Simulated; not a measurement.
# O6H6Y2, a composed functional: a self-consistent calculation at fixed positions

Program: an electronic-structure code (development build), plane waves with its own PAW datasets. The cell is a slab in vacuum. It was generated, and needn't be a real material.

## Input

Lengths are in Å, energies in eV and positions fractional. Keys for the starting density, mixing and convergence are left out.

```yaml
crystal:
  lattice:
    - [3.473211, 0.0, 0.0]
    - [0.036487, -6.133084, 0.0]
    - [0.0, 0.0, 12.729057]
  atoms:
    - { symbol: O, position: [0.263355, 0.60299, 0.248751] }
    - { symbol: O, position: [0.751773, 0.499977, 0.078366] }
    - { symbol: O, position: [0.238409, 0.137597, 0.046691] }
    - { symbol: O, position: [0.749713, 0.898118, 0.178975] }
    - { symbol: O, position: [0.249605, 0.01085, 0.345019] }
    - { symbol: O, position: [0.746239, 0.367603, 0.373579] }
    - { symbol: H, position: [0.241321, 0.457119, 0.263111] }
    - { symbol: H, position: [0.76617, 0.43716, 0.153831] }
    - { symbol: H, position: [0.251189, 0.233867, 0.101843] }
    - { symbol: H, position: [0.760092, 0.052998, 0.163351] }
    - { symbol: H, position: [0.243858, 0.062724, 0.270948] }
    - { symbol: H, position: [0.740712, 0.27231, 0.324782] }
    - { symbol: "Y", position: [0.252908, 0.758624, 0.068532] }
    - { symbol: "Y", position: [0.758824, 0.762224, 0.354557] }
kpoints:
  mp_grid: { grid: [5, 3, 1], shift: [0.5, 0.5, 0.0] }
magnetization:
  spin_polarized: false
scf:
  occupations: { method: gaussian, width: 0.017 }
  lower_state_search: "off"
hamiltonian:
  pseudopotentials: { kind: paw }
  xc: { exchange: { b88: 0.63, pbe: 0.37 }, correlation: pbe }
basis:
  ecutwfc: 420
```

## Result

- Free energy: -11224.4413 eV per cell, -801.7458 eV per atom (its zero depends on the PAW datasets)
- Energy extrapolated to zero smearing: -11224.4413 eV per cell
- Valence electrons: 64
- k-points at the start of the run: 8
- Spin: not polarised

Electrons near each atom are the smooth valence density's integral over a sphere (radii in Å: O 0.95, H 0.66, Y 1.40). The spheres may overlap, only waves up to 11 Å⁻¹ are summed, and the values aren't ionic charges.

| Atom | Electrons |
|---|---|
| O 1 | 5.91 |
| O 2 | 5.77 |
| O 3 | 5.83 |
| O 4 | 5.87 |
| O 5 | 5.82 |
| O 6 | 5.89 |
| H 7 | 1.20 |
| H 8 | 0.89 |
| H 9 | 1.20 |
| H 10 | 1.05 |
| H 11 | 0.99 |
| H 12 | 1.42 |
| Y 13 | 8.84 |
| Y 14 | 8.85 |

Long-wave Fourier components of the smooth valence density, as its integral over the cell times exp(-iG·r), in electrons:

| h k l | d, Å | Re | Im |
|---|---|---|---|
| 0 0 1 | 12.729 | 10.3 | -42.6 |
| 0 0 2 | 6.364 | -2.56 | -0.82 |
| 0 1 0 | 6.133 | 0.88 | 11.9 |
| 0 1 1 | 5.525 | 10.1 | 2.03 |
| 0 1 -1 | 5.525 | -9.82 | 3.02 |
| 0 1 2 | 4.416 | 2.84 | -4.78 |
| 0 1 -2 | 4.416 | -3.26 | -6.17 |
| 0 0 3 | 4.243 | 16.1 | -17.2 |
| 0 1 3 | 3.489 | -0.52 | -1.13 |
| 0 1 -3 | 3.489 | 1.82 | -1.28 |
| 1 0 0 | 3.473 | 0.22 | 0.01 |
| 1 0 1 | 3.351 | 2.26 | -7.80 |
| 1 0 -1 | 3.351 | -1.83 | -7.90 |
| 0 0 4 | 3.182 | -10.8 | -16.6 |

This state isn't known to be the ground state.
